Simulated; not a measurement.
# Re4Si4, PBE with spin-orbit coupling: a self-consistent calculation at fixed positions

Program: an electronic-structure code (development build), plane waves with its own PAW datasets. The cell is strained, with displaced atoms. It was generated, and needn't be a real material.

## Input

Lengths are in Å, energies in eV and positions fractional. Keys for the starting density, mixing and convergence are left out.

```yaml
crystal:
  lattice:
    - [4.76042, -0.041148, 0.001002]
    - [-0.041148, 4.807735, 0.011806]
    - [0.001002, 0.011806, 4.747768]
  atoms:
    - { symbol: Re, position: [0.151724, 0.17712, 0.139957], spin: 2, spin_axis: [0.00021, 0.00249, 1.0] }
    - { symbol: Re, position: [0.401715, 0.873299, 0.628098], spin: 2, spin_axis: [0.00021, 0.00249, 1.0] }
    - { symbol: Re, position: [0.646468, 0.355383, 0.880236], spin: 2, spin_axis: [0.00021, 0.00249, 1.0] }
    - { symbol: Re, position: [0.875036, 0.667423, 0.369378], spin: 2, spin_axis: [0.00021, 0.00249, 1.0] }
    - { symbol: Si, position: [0.815222, 0.851448, 0.857315] }
    - { symbol: Si, position: [0.663361, 0.136728, 0.320127] }
    - { symbol: Si, position: [0.322245, 0.674944, 0.159431] }
    - { symbol: Si, position: [0.126634, 0.318449, 0.656821] }
kpoints:
  mp_grid: { grid: [4, 4, 4], shift: [0.0, 0.5, 0.0] }
magnetization:
  noncollinear: true
  spin_orbit: true
scf:
  occupations: { method: fermi_dirac }
hamiltonian:
  pseudopotentials: { kind: paw_fr }
  xc: pbe
basis:
  ecutwfc: 420
```

## Result

- Free energy: -46123.6891 eV per cell, -5765.4611 eV per atom (its zero depends on the PAW datasets)
- Energy extrapolated to zero smearing: -46123.6084 eV per cell
- Valence electrons: 76
- k-points at the start of the run: 64
- Spin: spinor wavefunctions, with every site's spin moment under 0.01 μB

Electrons near each atom are the smooth valence density's integral over a sphere (radii in Å: Re 1.40, Si 1.40). The spheres may overlap, only waves up to 11 Å⁻¹ are summed, and the values aren't ionic charges.

| Atom | Electrons |
|---|---|
| Re 1 | 14.07 |
| Re 2 | 14.14 |
| Re 3 | 14.02 |
| Re 4 | 14.02 |
| Si 5 | 4.19 |
| Si 6 | 4.32 |
| Si 7 | 4.06 |
| Si 8 | 3.99 |

Long-wave Fourier components of the smooth valence density, as the integral over the cell of the density times exp(-iG·r), in electrons:

| h k l | d, Å | Re | Im |
|---|---|---|---|
| 0 1 0 | 4.807 | 1.31 | -1.13 |
| 1 0 0 | 4.760 | -1.25 | 1.66 |
| 0 0 1 | 4.748 | 0.34 | -1.48 |
| 1 -1 0 | 3.412 | -0.33 | -11.7 |
| 0 1 1 | 3.386 | -2.87 | -17.3 |
| 0 1 -1 | 3.370 | -2.82 | -19.0 |
| 1 0 1 | 3.362 | -2.49 | -15.7 |
| 1 0 -1 | 3.361 | 2.30 | 15.7 |
| 1 1 0 | 3.354 | -5.79 | -12.7 |
| 1 -1 -1 | 2.775 | 8.10 | 11.2 |
| 1 -1 1 | 2.767 | 7.02 | -12.3 |
| 1 1 1 | 2.744 | 11.6 | 10.0 |
| 1 1 -1 | 2.734 | 7.16 | -10.4 |
| 0 2 0 | 2.404 | -9.32 | 1.91 |

This state isn't known to be the ground state.
